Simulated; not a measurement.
# CsSbBr6, r2SCAN: a self-consistent calculation at fixed positions

Program: an electronic-structure code (development build), plane waves with its own PAW datasets. The cell is a known structure type with other elements put in, at an estimated volume. It was generated, and needn't be a real material.

## Input

Lengths are in Å, energies in eV and positions fractional. Keys for the starting density, mixing and convergence are left out.

```yaml
crystal:
  lattice:
    - [4.845476, 2.797539, 3.376225]
    - [-4.845476, 2.797539, 3.376225]
    - [0.0, -5.595078, 3.376225]
  atoms:
    - { symbol: Cs, position: [0.5, 0.5, 0.5] }
    - { symbol: Sb, position: [0.0, 0.0, 0.0] }
    - { symbol: Br, position: [0.1993, 0.2839, 0.9179] }
    - { symbol: Br, position: [0.9179, 0.1993, 0.2839] }
    - { symbol: Br, position: [0.2839, 0.9179, 0.1993] }
    - { symbol: Br, position: [0.8007, 0.7161, 0.0821] }
    - { symbol: Br, position: [0.0821, 0.8007, 0.7161] }
    - { symbol: Br, position: [0.7161, 0.0821, 0.8007] }
kpoints:
  mp_grid: { grid: [3, 3, 3], shift: [0.5, 0.5, 0.5] }
magnetization:
  spin_polarized: false
scf:
  occupations: { method: gaussian, width: 0.0513 }
  lower_state_search: "off"
hamiltonian:
  pseudopotentials: { kind: paw }
  xc: r2scan
basis:
  ecutwfc: 500
```

## Result

- Free energy: -28945.6202 eV per cell, -3618.2025 eV per atom (its zero depends on the PAW datasets)
- Energy extrapolated to zero smearing: -28945.6202 eV per cell
- Valence electrons: 66
- k-points at the start of the run: 6
- Spin: not polarised

Electrons near each atom are the smooth valence density's integral over a sphere (radii in Å: Cs 1.40, Sb 1.40, Br 1.40). The spheres may overlap, only waves up to 11 Å⁻¹ are summed, and the values aren't ionic charges.

| Atom | Electrons |
|---|---|
| Cs 1 | 6.67 |
| Sb 2 | 14.05 |
| Br 3 | 6.32 |
| Br 4 | 6.32 |
| Br 5 | 6.32 |
| Br 6 | 6.32 |
| Br 7 | 6.32 |
| Br 8 | 6.32 |

Long-wave Fourier components of the smooth valence density, as its integral over the cell times exp(-iG·r), in electrons:

| h k l | d, Å | Re | Im |
|---|---|---|---|
| 0 0 1 | 6.462 | 17.5 | 0.00 |
| 0 1 0 | 6.462 | 17.5 | 0.00 |
| 1 0 0 | 6.462 | 17.5 | 0.00 |
| 0 1 -1 | 4.846 | 17.1 | 0.00 |
| 1 0 -1 | 4.846 | 17.1 | 0.00 |
| 1 -1 0 | 4.846 | 17.1 | 0.00 |
| 0 1 1 | 4.336 | 16.4 | 0.00 |
| 1 0 1 | 4.336 | 16.4 | 0.00 |
| 1 1 0 | 4.336 | 16.4 | 0.00 |
| 1 1 -1 | 3.877 | 10.5 | 0.00 |
| 1 -1 1 | 3.877 | 10.5 | 0.00 |
| 1 -1 -1 | 3.877 | 10.5 | 0.00 |
| 1 1 1 | 3.376 | -11.2 | 0.00 |
| 0 0 2 | 3.231 | 4.75 | 0.00 |

This state isn't known to be the ground state.
